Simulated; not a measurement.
# O, a composed functional: a self-consistent calculation at fixed positions

Program: an electronic-structure code (development build), plane waves with its own PAW datasets. The system is an isolated atom, molecule or cluster in a periodic box.

## Input

Lengths are in Å, energies in eV and positions fractional. Keys for the starting density, mixing and convergence are left out.

```yaml
crystal:
  lattice:
    - [11.408869, 0.0, 0.0]
    - [0.0, 11.929497, 0.0]
    - [0.0, 0.0, 9.904138]
  atoms:
    - { symbol: O, position: [0.823115, 0.339381, 0.36153] }
kpoints:
  mp_grid: { grid: [1, 1, 1], shift: [0.0, 0.0, 0.0] }
magnetization:
  spin_polarized: false
scf:
  occupations: { method: fermi_dirac, width: 0.062 }
  lower_state_search: "off"
hamiltonian:
  pseudopotentials: { kind: paw }
  xc: { exchange: r2scan, correlation: pbesol }
basis:
  ecutwfc: 500
```

## Result

- Free energy: -561.4940 eV per cell, -561.4940 eV per atom (its zero depends on the PAW datasets)
- Energy extrapolated to zero smearing: -561.3756 eV per cell
- Valence electrons: 6
- k-points at the start of the run: 1
- Spin: not polarised

Electrons near each atom are the smooth valence density's integral over a sphere (radii in Å: O 0.95). The spheres may overlap, only waves up to 11 Å⁻¹ are summed, and the values aren't ionic charges.

| Atom | Electrons |
|---|---|
| O 1 | 5.03 |

Long-wave Fourier components of the smooth valence density, as its integral over the cell times exp(-iG·r), in electrons:

| h k l | d, Å | Re | Im |
|---|---|---|---|
| 0 1 0 | 11.930 | -3.12 | -4.96 |
| 1 0 0 | 11.409 | 2.59 | 5.24 |
| 0 0 1 | 9.904 | -3.74 | -4.43 |
| 1 1 0 | 8.245 | 2.98 | -4.86 |
| 1 -1 0 | 8.245 | -5.67 | -0.58 |
| 0 1 1 | 7.620 | -1.72 | 5.39 |
| 0 1 -1 | 7.620 | 5.60 | 0.78 |
| 1 0 1 | 7.479 | 2.25 | -5.17 |
| 1 0 -1 | 7.479 | -5.48 | -1.35 |
| 1 1 1 | 6.337 | -5.45 | 0.83 |
| 1 1 -1 | 6.337 | 1.73 | 5.23 |
| 1 -1 1 | 6.337 | 3.10 | 4.55 |
| 1 -1 -1 | 6.337 | 3.96 | -3.83 |
| 0 2 0 | 5.965 | -2.36 | 4.91 |

This state isn't known to be the ground state.
